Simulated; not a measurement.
# Te2Ce4O4, r2SCAN: a self-consistent calculation at fixed positions

Program: an electronic-structure code (development build), plane waves with its own PAW datasets. The cell matches entry 2106027 of the Crystallography Open Database, at 0.997 times its volume per atom.

## Input

Lengths are in Å, energies in eV and positions fractional. Keys for the starting density, mixing and convergence are left out.

```yaml
crystal:
  lattice:
    - [-2.03316202, 2.03316202, 6.44538085]
    - [2.03316202, -2.03316202, 6.44538085]
    - [4.06632405, 4.06632405, -12.8907617]
  atoms:
    - { symbol: Te, position: [0.0, 0.0, 0.0] }
    - { symbol: Te, position: [0.0, 0.0, 0.5] }
    - { symbol: Ce, position: [0.344, 0.344, 0.0] }
    - { symbol: Ce, position: [0.344, 0.344, 0.5] }
    - { symbol: Ce, position: [0.656, 0.656, 0.0] }
    - { symbol: Ce, position: [0.656, 0.656, 0.5] }
    - { symbol: O, position: [0.25, 0.75, 0.25] }
    - { symbol: O, position: [0.25, 0.75, 0.75] }
    - { symbol: O, position: [0.75, 0.25, 0.25] }
    - { symbol: O, position: [0.75, 0.25, 0.75] }
kpoints:
  mp_grid: { grid: [5, 5, 3], shift: [0.0, 0.0, 0.5] }
magnetization:
  spin_polarized: true
scf:
  occupations: { method: fermi_dirac }
hamiltonian:
  pseudopotentials: { kind: paw }
  xc: r2scan
basis:
  ecutwfc: 500
```

## Result

- Free energy: -42644.5020 eV per cell, -4264.4502 eV per atom (its zero depends on the PAW datasets)
- Energy extrapolated to zero smearing: -42644.4619 eV per cell
- Valence electrons: 104
- k-points at the start of the run: 38 (the crystal's symmetry wasn't imposed)
- Spin: collinear
- Total spin moment of the cell: about 4.0 μB

Electrons near each atom are the smooth valence density's integral over a sphere (radii in Å: Te 1.40, Ce 1.40, O 0.95). The spheres may overlap, only waves up to 11 Å⁻¹ are summed, and the values aren't ionic charges. The spin moments are the program's own, from other spheres that don't overlap.

| Atom | Electrons | Spin moment, μB |
|---|---|---|
| Te 1 | 14.24 | -0.02 |
| Te 2 | 14.24 | -0.02 |
| Ce 3 | 9.35 | 0.92 |
| Ce 4 | 9.35 | 0.92 |
| Ce 5 | 9.35 | 0.92 |
| Ce 6 | 9.35 | 0.92 |
| O 7 | 5.74 | -0.02 |
| O 8 | 5.74 | -0.02 |
| O 9 | 5.74 | -0.02 |
| O 10 | 5.74 | -0.02 |

Long-wave Fourier components of the smooth valence density, as its integral over the cell times exp(-iG·r), in electrons:

| h k l | d, Å | Re | Im |
|---|---|---|---|
| 1 1 -2 | 6.445 | -9.05 | 0.00 |
| 1 0 0 | 3.878 | 8.53 | -0.01 |
| 1 0 -2 | 3.878 | 8.53 | -0.01 |
| 0 1 0 | 3.878 | 8.53 | 0.01 |
| 0 1 -2 | 3.878 | 8.53 | 0.01 |
| 2 2 -4 | 3.223 | 24.5 | 0.00 |
| 2 1 -2 | 2.954 | 36.3 | -0.01 |
| 2 1 -4 | 2.954 | 36.3 | -0.01 |
| 1 2 -2 | 2.954 | 36.3 | 0.01 |
| 1 2 -4 | 2.954 | 36.3 | 0.01 |
| 0 0 2 | 2.875 | 17.5 | 0.00 |
| 1 -1 0 | 2.875 | 17.5 | -0.03 |
| 1 1 0 | 2.626 | 27.6 | 0.00 |
| 1 1 -4 | 2.626 | 27.6 | 0.00 |

This state isn't known to be the ground state. An open f shell has many self-consistent states, and a run often ends in a higher one.
